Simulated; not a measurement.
# Hg, r2SCAN: a self-consistent calculation at fixed positions

Program: an electronic-structure code (development build), plane waves with its own PAW datasets. The cell matches entry 1523182 of the Crystallography Open Database, at 1.008 times its volume per atom.

## Input

Lengths are in Å, energies in eV and positions fractional. Keys for the starting density, mixing and convergence are left out.

```yaml
crystal:
  lattice:
    - [1.73362417, 1.00090977, 2.23395873]
    - [-1.73362417, 1.00090977, 2.23395873]
    - [0.0, -2.00181954, 2.23395873]
  atoms:
    - { symbol: Hg, position: [0.0, 0.0, 0.0] }
kpoints:
  mp_grid: { grid: [7, 7, 7], shift: [0.5, 0.5, 0.5] }
magnetization:
  spin_polarized: false
scf:
  occupations: { method: fermi_dirac }
  lower_state_search: "off"
hamiltonian:
  pseudopotentials: { kind: paw }
  xc: r2scan
basis:
  ecutwfc: 500
```

## Result

- Free energy: -13827.8093 eV per cell, -13827.8093 eV per atom (its zero depends on the PAW datasets)
- Energy extrapolated to zero smearing: -13827.8057 eV per cell
- Valence electrons: 20
- k-points at the start of the run: 44
- Spin: not polarised

Electrons near each atom are the smooth valence density's integral over a sphere (radii in Å: Hg 1.40). The spheres may overlap, only waves up to 11 Å⁻¹ are summed, and the values aren't ionic charges.

| Atom | Electrons |
|---|---|
| Hg 1 | 18.59 |

Long-wave Fourier components of the smooth valence density, as its integral over the cell times exp(-iG·r), in electrons:

| h k l | d, Å | Re | Im |
|---|---|---|---|
| 0 0 1 | 2.740 | 11.5 | 0.00 |
| 0 1 0 | 2.740 | 11.5 | 0.00 |
| 1 0 0 | 2.740 | 11.5 | 0.00 |
| 0 1 1 | 2.236 | 9.15 | 0.00 |
| 1 0 1 | 2.236 | 9.15 | 0.00 |
| 1 1 0 | 2.236 | 9.15 | 0.00 |
| 1 1 1 | 2.234 | 9.11 | 0.00 |
| 0 1 -1 | 1.734 | 6.02 | 0.00 |
| 1 -1 0 | 1.734 | 6.02 | 0.00 |
| 1 0 -1 | 1.734 | 6.02 | 0.00 |
| 1 -1 1 | 1.465 | 4.03 | 0.00 |
| 1 -1 -1 | 1.465 | 4.03 | 0.00 |
| 1 1 -1 | 1.465 | 4.03 | 0.00 |
| 1 1 2 | 1.463 | 4.05 | 0.00 |

This state isn't known to be the ground state.
